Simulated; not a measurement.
# B8Ni6Sc2, PBE: a self-consistent calculation at fixed positions

Program: an electronic-structure code (development build), plane waves with its own PAW datasets. The cell is a known structure type with other elements put in, then strained and with its atoms displaced. It was generated, and needn't be a real material.

## Input

Lengths are in Å, energies in eV and positions fractional. Keys for the starting density, mixing and convergence are left out.

```yaml
crystal:
  lattice:
    - [2.835704, 0.000641, -0.000412]
    - [1.41657, -5.667651, 0.008878]
    - [0.001371, 0.015121, -9.446267]
  atoms:
    - { symbol: B, position: [0.693782, 0.686444, 0.740764] }
    - { symbol: B, position: [0.396484, 0.260689, 0.25415] }
    - { symbol: Ni, position: [0.207267, 0.60564, 0.389537] }
    - { symbol: Ni, position: [0.855278, 0.381187, 0.885964] }
    - { symbol: Ni, position: [0.812249, 0.401486, 0.615758] }
    - { symbol: Ni, position: [0.209261, 0.587038, 0.106514] }
    - { symbol: B, position: [0.303761, 0.254872, 0.757351] }
    - { symbol: B, position: [0.618875, 0.752454, 0.247174] }
    - { symbol: Sc, position: [0.477689, 0.997807, 0.014842] }
    - { symbol: Sc, position: [0.531408, 0.994758, 0.502798] }
    - { symbol: B, position: [0.118748, 0.676744, 0.875819] }
    - { symbol: B, position: [0.86963, 0.295058, 0.411101] }
    - { symbol: B, position: [0.930179, 0.273956, 0.109042] }
    - { symbol: B, position: [0.168659, 0.669726, 0.625976] }
    - { symbol: Ni, position: [0.028888, 0.972317, 0.742868] }
    - { symbol: Ni, position: [0.013356, 0.011241, 0.263365] }
kpoints:
  mp_grid: { grid: [6, 3, 2], shift: [0.0, 0.5, 0.5] }
magnetization:
  spin_polarized: false
scf:
  occupations: { method: fermi_dirac }
  lower_state_search: "off"
hamiltonian:
  pseudopotentials: { kind: paw }
  xc: pbe
basis:
  ecutwfc: 420
```

## Result

- Free energy: -40559.2840 eV per cell, -2534.9553 eV per atom (its zero depends on the PAW datasets)
- Energy extrapolated to zero smearing: -40559.1413 eV per cell
- Valence electrons: 154
- k-points at the start of the run: 18
- Spin: not polarised

Electrons near each atom are the smooth valence density's integral over a sphere (radii in Å: B 1.15, Ni 1.38, Sc 1.40). The spheres may overlap, only waves up to 11 Å⁻¹ are summed, and the values aren't ionic charges.

| Atom | Electrons |
|---|---|
| B 1 | 3.45 |
| B 2 | 3.03 |
| Ni 3 | 17.99 |
| Ni 4 | 18.39 |
| Ni 5 | 18.49 |
| Ni 6 | 17.94 |
| B 7 | 3.21 |
| B 8 | 2.92 |
| Sc 9 | 9.93 |
| Sc 10 | 9.93 |
| B 11 | 2.96 |
| B 12 | 2.92 |
| B 13 | 3.01 |
| B 14 | 3.20 |
| Ni 15 | 18.39 |
| Ni 16 | 18.70 |

Long-wave Fourier components of the smooth valence density, as its integral over the cell times exp(-iG·r), in electrons:

| h k l | d, Å | Re | Im |
|---|---|---|---|
| 0 0 1 | 9.446 | -2.12 | 1.03 |
| 0 1 0 | 5.668 | -5.91 | -0.51 |
| 0 1 -1 | 4.867 | -17.6 | -0.10 |
| 0 1 1 | 4.853 | 13.9 | -4.89 |
| 0 0 2 | 4.723 | -11.3 | -0.77 |
| 0 1 -2 | 3.634 | -22.3 | -2.66 |
| 0 1 2 | 3.623 | -21.0 | 0.40 |
| 0 0 3 | 3.149 | 5.99 | -4.22 |
| 0 2 0 | 2.834 | 43.9 | 2.51 |
| 0 1 -3 | 2.756 | -22.6 | 1.28 |
| 1 0 0 | 2.751 | 34.9 | -6.36 |
| 1 1 0 | 2.751 | 25.5 | -3.58 |
| 0 1 3 | 2.749 | 29.6 | 3.20 |
| 0 2 -1 | 2.717 | 33.3 | 3.49 |

This state isn't known to be the ground state.
